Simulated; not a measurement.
# B4Cr2Co9, r2SCAN: a self-consistent calculation at fixed positions

Program: an electronic-structure code (development build), plane waves with its own PAW datasets. The cell is a crystal's, with a point defect. It was generated, and needn't be a real material.

## Input

Lengths are in Å, energies in eV and positions fractional. Keys for the starting density, mixing and convergence are left out.

```yaml
crystal:
  lattice:
    - [-0.060666, 5.14735, -0.022851]
    - [5.121277, -0.060666, -0.092267]
    - [2.617254, 2.564876, -5.071593]
  atoms:
    - { symbol: B, position: [0.874789, 0.377549, 0.004308] }
    - { symbol: B, position: [0.370597, 0.13363, 0.993865] }
    - { symbol: B, position: [0.104769, 0.61674, 0.007131] }
    - { symbol: B, position: [0.628784, 0.860611, 0.011193] }
    - { symbol: Cr, position: [0.260581, 0.263768, 0.479241] }
    - { symbol: Cr, position: [0.74421, 0.74631, 0.503208] }
    - { symbol: Co, position: [0.005818, 0.987233, 0.005391] }
    - { symbol: Co, position: [0.489359, 0.508178, 0.014406] }
    - { symbol: Co, position: [0.309776, 0.479567, 0.720055] }
    - { symbol: Co, position: [0.463371, 0.955601, 0.710129] }
    - { symbol: Co, position: [0.954295, 0.81047, 0.739037] }
    - { symbol: Co, position: [0.696195, 0.524072, 0.283353] }
    - { symbol: Co, position: [0.190992, 0.689471, 0.288606] }
    - { symbol: Co, position: [0.042423, 0.190514, 0.284124] }
    - { symbol: Co, position: [0.529275, 0.052995, 0.272401] }
kpoints:
  mp_grid: { grid: [4, 4, 4], shift: [0.5, 0.0, 0.0] }
magnetization:
  spin_polarized: false
scf:
  occupations: { method: fermi_dirac }
  lower_state_search: "off"
hamiltonian:
  pseudopotentials: { kind: paw }
  xc: r2scan
basis:
  ecutwfc: 500
```

## Result

- Free energy: -53568.7724 eV per cell, -3571.2515 eV per atom (its zero depends on the PAW datasets)
- Energy extrapolated to zero smearing: -53568.5595 eV per cell
- Valence electrons: 193
- k-points at the start of the run: 32
- Spin: not polarised

Electrons near each atom are the smooth valence density's integral over a sphere (radii in Å: B 1.15, Cr 1.40, Co 1.39). The spheres may overlap, only waves up to 11 Å⁻¹ are summed, and the values aren't ionic charges.

| Atom | Electrons |
|---|---|
| B 1 | 3.44 |
| B 2 | 3.26 |
| B 3 | 3.68 |
| B 4 | 3.42 |
| Cr 5 | 14.94 |
| Cr 6 | 14.62 |
| Co 7 | 18.07 |
| Co 8 | 18.26 |
| Co 9 | 17.74 |
| Co 10 | 17.60 |
| Co 11 | 17.88 |
| Co 12 | 18.02 |
| Co 13 | 17.71 |
| Co 14 | 17.93 |
| Co 15 | 17.87 |

Long-wave Fourier components of the smooth valence density, as its integral over the cell times exp(-iG·r), in electrons:

| h k l | d, Å | Re | Im |
|---|---|---|---|
| 0 0 1 | 5.011 | -4.23 | -18.0 |
| 0 1 1 | 4.625 | -19.0 | 6.46 |
| 1 0 1 | 4.596 | 13.9 | -1.65 |
| 1 0 0 | 4.561 | -6.35 | -15.2 |
| 0 1 0 | 4.494 | 2.66 | 15.2 |
| 1 -1 0 | 3.673 | 34.1 | -0.91 |
| 1 1 1 | 3.586 | 14.4 | -8.87 |
| 1 -1 -1 | 2.989 | 11.4 | -12.1 |
| 1 1 2 | 2.961 | 15.9 | -6.08 |
| 1 -1 1 | 2.936 | 3.28 | 8.79 |
| 1 1 0 | 2.874 | -0.87 | 9.95 |
| 0 1 2 | 2.844 | 0.87 | -10.9 |
| 1 0 2 | 2.814 | 2.05 | 18.0 |
| 1 0 -1 | 2.790 | -5.14 | 5.50 |

This state isn't known to be the ground state.
